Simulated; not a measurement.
# Au3Y3In3, PBE: a self-consistent calculation at fixed positions

Program: an electronic-structure code (development build), plane waves with its own PAW datasets. The cell is disordered. It was generated, and needn't be a real material.

## Input

Lengths are in Å, energies in eV and positions fractional. Keys for the starting density, mixing and convergence are left out.

```yaml
crystal:
  lattice:
    - [6.349603, -1.168415, 0.655475]
    - [0.001709, 5.570287, -0.259173]
    - [-0.237264, 0.367443, 6.015847]
  atoms:
    - { symbol: Au, position: [0.759884, 0.257127, 0.212111] }
    - { symbol: Au, position: [0.80148, 0.887648, 0.761419] }
    - { symbol: "Y", position: [0.126139, 0.194117, 0.461025] }
    - { symbol: "Y", position: [0.217833, 0.408543, 0.957299] }
    - { symbol: "Y", position: [0.706819, 0.368254, 0.740149] }
    - { symbol: Au, position: [0.619727, 0.662154, 0.12982] }
    - { symbol: In, position: [0.110059, 0.691122, 0.578204] }
    - { symbol: In, position: [0.320961, 0.929734, 0.08843] }
    - { symbol: In, position: [0.499838, 0.947238, 0.485753] }
kpoints:
  mp_grid: { grid: [3, 4, 3], shift: [0.5, 0.5, 0.5] }
magnetization:
  spin_polarized: false
scf:
  occupations: { method: fermi_dirac }
  lower_state_search: "off"
hamiltonian:
  pseudopotentials: { kind: paw }
  xc: pbe
basis:
  ecutwfc: 420
```

## Result

- Free energy: -67787.8852 eV per cell, -7531.9872 eV per atom (its zero depends on the PAW datasets)
- Energy extrapolated to zero smearing: -67787.8008 eV per cell
- Valence electrons: 129
- k-points at the start of the run: 18
- Spin: not polarised

Electrons near each atom are the smooth valence density's integral over a sphere (radii in Å: Au 1.40, Y 1.40, In 1.40). The spheres may overlap, only waves up to 11 Å⁻¹ are summed, and the values aren't ionic charges.

| Atom | Electrons |
|---|---|
| Au 1 | 17.92 |
| Au 2 | 18.01 |
| Y 3 | 9.05 |
| Y 4 | 8.97 |
| Y 5 | 8.96 |
| Au 6 | 17.97 |
| In 7 | 11.78 |
| In 8 | 11.65 |
| In 9 | 11.74 |

Long-wave Fourier components of the smooth valence density, as its integral over the cell times exp(-iG·r), in electrons:

| h k l | d, Å | Re | Im |
|---|---|---|---|
| 1 0 0 | 6.369 | -7.59 | 20.6 |
| 0 0 1 | 6.022 | 4.56 | -4.36 |
| 0 1 0 | 5.479 | 9.31 | 7.58 |
| 1 -1 0 | 4.596 | -7.74 | 8.00 |
| 1 0 1 | 4.501 | -11.4 | 23.2 |
| 1 0 -1 | 4.260 | -10.5 | -8.23 |
| 0 1 1 | 4.103 | -22.6 | 4.75 |
| 0 1 -1 | 4.004 | 0.77 | -1.99 |
| 1 1 0 | 3.818 | -1.39 | -10.0 |
| 1 -1 1 | 3.688 | 12.4 | 14.6 |
| 1 -1 -1 | 3.620 | 13.1 | -9.04 |
| 1 1 1 | 3.300 | -25.5 | -18.5 |
| 2 0 0 | 3.184 | -26.7 | -15.5 |
| 1 1 -1 | 3.154 | 33.4 | -1.33 |

This state isn't known to be the ground state.
